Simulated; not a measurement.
# Hg2La, PBE: a self-consistent calculation at fixed positions

Program: an electronic-structure code (development build), plane waves with its own PAW datasets. The cell is a known structure type with other elements put in, at an estimated volume. It was generated, and needn't be a real material.

## Input

Lengths are in Å, energies in eV and positions fractional. Keys for the starting density, mixing and convergence are left out.

```yaml
crystal:
  lattice:
    - [4.972859, 0.0, 0.0]
    - [-2.486429, 4.306623, 0.0]
    - [0.0, 0.0, 3.569425]
  atoms:
    - { symbol: Hg, position: [0.3333, 0.6667, 0.46] }
    - { symbol: Hg, position: [0.6667, 0.3333, 0.54] }
    - { symbol: La, position: [0.0, 0.0, 0.0] }
kpoints:
  mp_grid: { grid: [4, 4, 5], shift: [0.0, 0.0, 0.5] }
magnetization:
  spin_polarized: false
scf:
  occupations: { method: fermi_dirac }
  lower_state_search: "off"
hamiltonian:
  pseudopotentials: { kind: paw }
  xc: pbe
basis:
  ecutwfc: 420
```

## Result

- Free energy: -33878.4507 eV per cell, -11292.8169 eV per atom (its zero depends on the PAW datasets)
- Energy extrapolated to zero smearing: -33878.4135 eV per cell
- Valence electrons: 51
- k-points at the start of the run: 27
- Spin: not polarised

Electrons near each atom are the smooth valence density's integral over a sphere (radii in Å: Hg 1.40, La 1.40). The spheres may overlap, only waves up to 11 Å⁻¹ are summed, and the values aren't ionic charges.

| Atom | Electrons |
|---|---|
| Hg 1 | 18.68 |
| Hg 2 | 18.68 |
| La 3 | 8.22 |

Long-wave Fourier components of the smooth valence density, as its integral over the cell times exp(-iG·r), in electrons:

| h k l | d, Å | Re | Im |
|---|---|---|---|
| 0 1 0 | 4.307 | -9.30 | 0.00 |
| 1 0 0 | 4.307 | -9.30 | 0.00 |
| 1 -1 0 | 4.307 | -9.32 | 0.00 |
| 0 0 1 | 3.569 | -22.4 | 0.00 |
| 0 1 1 | 2.748 | 19.5 | 0.00 |
| 0 1 -1 | 2.748 | 9.52 | 0.00 |
| 1 0 1 | 2.748 | 9.52 | 0.00 |
| 1 0 -1 | 2.748 | 19.5 | 0.00 |
| 1 -1 1 | 2.748 | 19.5 | 0.00 |
| 1 -1 -1 | 2.748 | 9.53 | 0.00 |
| 1 1 0 | 2.486 | 23.4 | 0.00 |
| 1 -2 0 | 2.486 | 23.4 | 0.00 |
| 2 -1 0 | 2.486 | 23.4 | 0.00 |
| 0 2 0 | 2.153 | -6.75 | 0.00 |

This state isn't known to be the ground state.
